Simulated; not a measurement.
# B12N11, r2SCAN: a self-consistent calculation at fixed positions

Program: an electronic-structure code (development build), plane waves with its own PAW datasets. The cell is a crystal's, with a point defect. It was generated, and needn't be a real material.

## Input

Lengths are in Å, energies in eV and positions fractional. Keys for the starting density, mixing and convergence are left out.

```yaml
crystal:
  lattice:
    - [0.0, 3.64776345, 3.64776345]
    - [3.64776345, 0.0, 3.64776345]
    - [5.47164518, 5.47164518, 0.0]
  atoms:
    - { symbol: B, position: [0.0, 0.0, 0.0] }
    - { symbol: B, position: [0.0, 0.0, 0.333333333] }
    - { symbol: B, position: [0.0, 0.0, 0.666666667] }
    - { symbol: B, position: [0.0, 0.5, 0.0] }
    - { symbol: B, position: [0.0, 0.5, 0.333333333] }
    - { symbol: B, position: [0.99573945, 0.501420183, 0.667613456], spin: 0.53 }
    - { symbol: B, position: [0.5, 0.0, 0.0] }
    - { symbol: B, position: [0.5, 0.0, 0.333333333] }
    - { symbol: B, position: [0.501420183, 0.99573945, 0.667613456], spin: -0.53 }
    - { symbol: B, position: [0.501420183, 0.501420183, 0.997159633], spin: -0.53 }
    - { symbol: B, position: [0.5, 0.5, 0.333333333] }
    - { symbol: B, position: [0.501420183, 0.501420183, 0.667613456], spin: 0.53 }
    - { symbol: "N", position: [0.125, 0.125, 0.083333333] }
    - { symbol: "N", position: [0.125, 0.125, 0.416666667] }
    - { symbol: "N", position: [0.125, 0.125, 0.75] }
    - { symbol: "N", position: [0.125, 0.625, 0.083333333] }
    - { symbol: "N", position: [0.125, 0.625, 0.416666667] }
    - { symbol: "N", position: [0.125, 0.625, 0.75] }
    - { symbol: "N", position: [0.625, 0.125, 0.083333333] }
    - { symbol: "N", position: [0.625, 0.125, 0.416666667] }
    - { symbol: "N", position: [0.625, 0.125, 0.75] }
    - { symbol: "N", position: [0.625, 0.625, 0.083333333] }
    - { symbol: "N", position: [0.625, 0.625, 0.416666667] }
kpoints:
  mp_grid: { grid: [4, 4, 3], shift: [0.5, 0.5, 0.0] }
magnetization:
  spin_polarized: true
scf:
  occupations: { method: fermi_dirac }
  lower_state_search: "off"
hamiltonian:
  pseudopotentials: { kind: paw }
  xc: r2scan
basis:
  ecutwfc: 500
```

## Result

- Free energy: -6134.9913 eV per cell, -266.7388 eV per atom (its zero depends on the PAW datasets)
- Valence electrons: 91
- Spin: collinear, with every site's spin moment under 0.01 μB

Electrons near each atom are the smooth valence density's integral over a sphere (radii in Å: B 1.15, N 1.02). The spheres may overlap, only waves up to 11 Å⁻¹ are summed, and the values aren't ionic charges.

| Atom | Electrons |
|---|---|
| B 1 | 4.15 |
| B 2 | 4.15 |
| B 3 | 4.15 |
| B 4 | 4.15 |
| B 5 | 4.15 |
| B 6 | 3.64 |
| B 7 | 4.15 |
| B 8 | 4.15 |
| B 9 | 3.64 |
| B 10 | 3.58 |
| B 11 | 4.14 |
| B 12 | 3.65 |
| N 13 | 5.49 |
| N 14 | 5.49 |
| N 15 | 5.45 |
| N 16 | 5.47 |
| N 17 | 5.47 |
| N 18 | 5.45 |
| N 19 | 5.47 |
| N 20 | 5.47 |
| N 21 | 5.45 |
| N 22 | 5.47 |
| N 23 | 5.47 |

Long-wave Fourier components of the smooth valence density, as its integral over the cell times exp(-iG·r), in electrons:

| h k l | d, Å | Re | Im |
|---|---|---|---|
| 0 0 1 | 6.318 | 0.03 | -4.40 |
| 1 1 1 | 4.468 | -4.07 | 0.05 |
| 0 1 1 | 4.212 | 2.78 | 2.77 |
| 1 0 1 | 4.212 | 2.78 | 2.77 |
| 0 1 0 | 4.212 | 2.89 | -2.76 |
| 1 0 0 | 4.212 | 2.89 | -2.76 |
| 1 1 2 | 3.648 | -0.09 | -3.73 |
| 1 1 0 | 3.648 | -0.02 | 3.66 |
| 0 0 2 | 3.159 | 3.34 | 0.11 |
| 0 1 2 | 3.065 | -2.29 | 2.31 |
| 1 0 2 | 3.065 | -2.29 | 2.31 |
| 0 1 -1 | 3.065 | -2.30 | -2.36 |
| 1 0 -1 | 3.065 | -2.30 | -2.36 |
| 1 1 3 | 2.579 | 2.84 | -0.01 |

This state isn't known to be the ground state.
